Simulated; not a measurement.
# Li4Ag2Sn, PBE: a self-consistent calculation at fixed positions

Program: an electronic-structure code (development build), plane waves with its own PAW datasets. The cell is a crystal's, with a point defect. It was generated, and needn't be a real material.

## Input

Lengths are in Å, energies in eV and positions fractional. Keys for the starting density, mixing and convergence are left out.

```yaml
crystal:
  lattice:
    - [-3.248785, 6.409705, 3.176776]
    - [3.200163, -0.039713, 3.207579]
    - [3.157477, 3.157712, 0.002973]
  atoms:
    - { symbol: Li, position: [0.261132, 0.754205, 0.495533] }
    - { symbol: Li, position: [0.750624, 0.290913, 0.47761] }
    - { symbol: Ag, position: [0.361699, 0.106852, 0.773621] }
    - { symbol: Ag, position: [0.878628, 0.59827, 0.740714] }
    - { symbol: Li, position: [0.123236, 0.377989, 0.231052] }
    - { symbol: Li, position: [0.626148, 0.87129, 0.238938] }
    - { symbol: Sn, position: [0.006181, 0.0303, 0.997258] }
kpoints:
  mp_grid: { grid: [3, 5, 5], shift: [0.0, 0.5, 0.5] }
magnetization:
  spin_polarized: false
scf:
  occupations: { method: fermi_dirac }
  lower_state_search: "off"
hamiltonian:
  pseudopotentials: { kind: paw }
  xc: pbe
basis:
  ecutwfc: 420
```

## Result

- Free energy: -22024.8809 eV per cell, -3146.4116 eV per atom (its zero depends on the PAW datasets)
- Energy extrapolated to zero smearing: -22024.8496 eV per cell
- Valence electrons: 64
- k-points at the start of the run: 38
- Spin: not polarised

Electrons near each atom are the smooth valence density's integral over a sphere (radii in Å: Li 1.40, Ag 1.40, Sn 1.40). The spheres may overlap, only waves up to 11 Å⁻¹ are summed, and the values aren't ionic charges.

| Atom | Electrons |
|---|---|
| Li 1 | 2.71 |
| Li 2 | 2.72 |
| Ag 3 | 18.05 |
| Ag 4 | 18.16 |
| Li 5 | 2.79 |
| Li 6 | 2.53 |
| Sn 7 | 12.45 |

Long-wave Fourier components of the smooth valence density, as its integral over the cell times exp(-iG·r), in electrons:

| h k l | d, Å | Re | Im |
|---|---|---|---|
| 1 0 0 | 7.403 | 13.8 | -1.72 |
| 0 1 0 | 3.873 | 8.61 | -2.43 |
| 0 1 1 | 3.831 | 12.8 | -4.12 |
| 1 0 1 | 3.829 | 9.16 | -1.37 |
| 1 -1 0 | 3.725 | 2.30 | -23.4 |
| 2 0 0 | 3.701 | 3.82 | 24.0 |
| 1 1 1 | 3.664 | 8.49 | -25.8 |
| 0 0 1 | 3.659 | 7.16 | 24.2 |
| 1 1 0 | 3.198 | -17.6 | -7.16 |
| 2 0 1 | 3.191 | -17.7 | -1.26 |
| 1 -1 -1 | 3.190 | -17.2 | 3.30 |
| 2 -1 0 | 2.962 | 5.93 | -1.10 |
| 2 1 1 | 2.919 | 7.87 | -1.40 |
| 1 0 -1 | 2.915 | 5.26 | -3.37 |

This state isn't known to be the ground state.
